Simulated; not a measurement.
# F8Zn2Sr2, a composed functional: a self-consistent calculation at fixed positions

Program: an electronic-structure code (development build), plane waves with its own PAW datasets. The cell is strained, with displaced atoms. It was generated, and needn't be a real material.

## Input

Lengths are in Å, energies in eV and positions fractional. Keys for the starting density, mixing and convergence are left out.

```yaml
crystal:
  lattice:
    - [-0.006614, 5.488148, 0.006933]
    - [5.437605, -0.006614, 0.007403]
    - [2.707575, 2.73335, -5.76673]
  atoms:
    - { symbol: F, position: [0.223939, 0.321202, 0.838427] }
    - { symbol: F, position: [0.075066, 0.184293, 0.34303] }
    - { symbol: F, position: [0.922107, 0.857754, 0.833342] }
    - { symbol: F, position: [0.609257, 0.475459, 0.345335] }
    - { symbol: F, position: [0.529716, 0.940357, 0.650253] }
    - { symbol: F, position: [0.683979, 0.064262, 0.153743] }
    - { symbol: F, position: [0.819442, 0.412346, 0.667187] }
    - { symbol: F, position: [0.141393, 0.788797, 0.173584] }
    - { symbol: Zn, position: [0.004332, 0.006374, 0.003664] }
    - { symbol: Zn, position: [0.765782, 0.255556, 0.48158] }
    - { symbol: Sr, position: [0.50562, 0.490982, 0.9867] }
    - { symbol: Sr, position: [0.253166, 0.758659, 0.491787] }
kpoints:
  mp_grid: { grid: [4, 4, 3], shift: [0.0, 0.0, 0.0] }
magnetization:
  spin_polarized: false
scf:
  occupations: { method: fermi_dirac, width: 0.0152 }
  lower_state_search: "off"
hamiltonian:
  pseudopotentials: { kind: paw }
  xc:
    exchange: { pbe: { weight: 1.0, kappa: 1.04, mu: 0.1802 } }
    correlation: { pbe: { weight: 1.0, beta: 0.0743 } }
basis:
  ecutwfc: 420
```

## Result

- Free energy: -20095.8576 eV per cell, -1674.6548 eV per atom (its zero depends on the PAW datasets)
- Energy extrapolated to zero smearing: -20095.8576 eV per cell
- Valence electrons: 100
- k-points at the start of the run: 26
- Spin: not polarised

Electrons near each atom are the smooth valence density's integral over a sphere (radii in Å: F 0.96, Zn 1.40, Sr 1.40). The spheres may overlap, only waves up to 11 Å⁻¹ are summed, and the values aren't ionic charges.

| Atom | Electrons |
|---|---|
| F 1 | 6.79 |
| F 2 | 6.80 |
| F 3 | 6.74 |
| F 4 | 6.82 |
| F 5 | 6.77 |
| F 6 | 6.79 |
| F 7 | 6.75 |
| F 8 | 6.80 |
| Zn 9 | 13.30 |
| Zn 10 | 13.37 |
| Sr 11 | 7.98 |
| Sr 12 | 7.99 |

Long-wave Fourier components of the smooth valence density, as the integral over the cell of the density times exp(-iG·r), in electrons:

| h k l | d, Å | Re | Im |
|---|---|---|---|
| 0 0 1 | 5.774 | -0.91 | -1.00 |
| 1 0 0 | 4.962 | 9.39 | 8.90 |
| 1 0 1 | 4.952 | 6.99 | -8.16 |
| 0 1 0 | 4.925 | 8.68 | -8.92 |
| 0 1 1 | 4.914 | 7.73 | 4.56 |
| 1 -1 0 | 3.867 | 1.02 | -0.47 |
| 1 1 1 | 3.858 | -0.45 | 0.32 |
| 1 -1 1 | 3.213 | 27.2 | 1.77 |
| 1 1 0 | 3.213 | 27.6 | -2.00 |
| 1 -1 -1 | 3.213 | 30.9 | -1.41 |
| 1 1 2 | 3.202 | 28.9 | 1.39 |
| 1 0 -1 | 3.155 | 9.01 | -8.20 |
| 1 0 2 | 3.148 | 7.34 | 9.08 |
| 0 1 -1 | 3.146 | 10.3 | 9.66 |

This state isn't known to be the ground state.
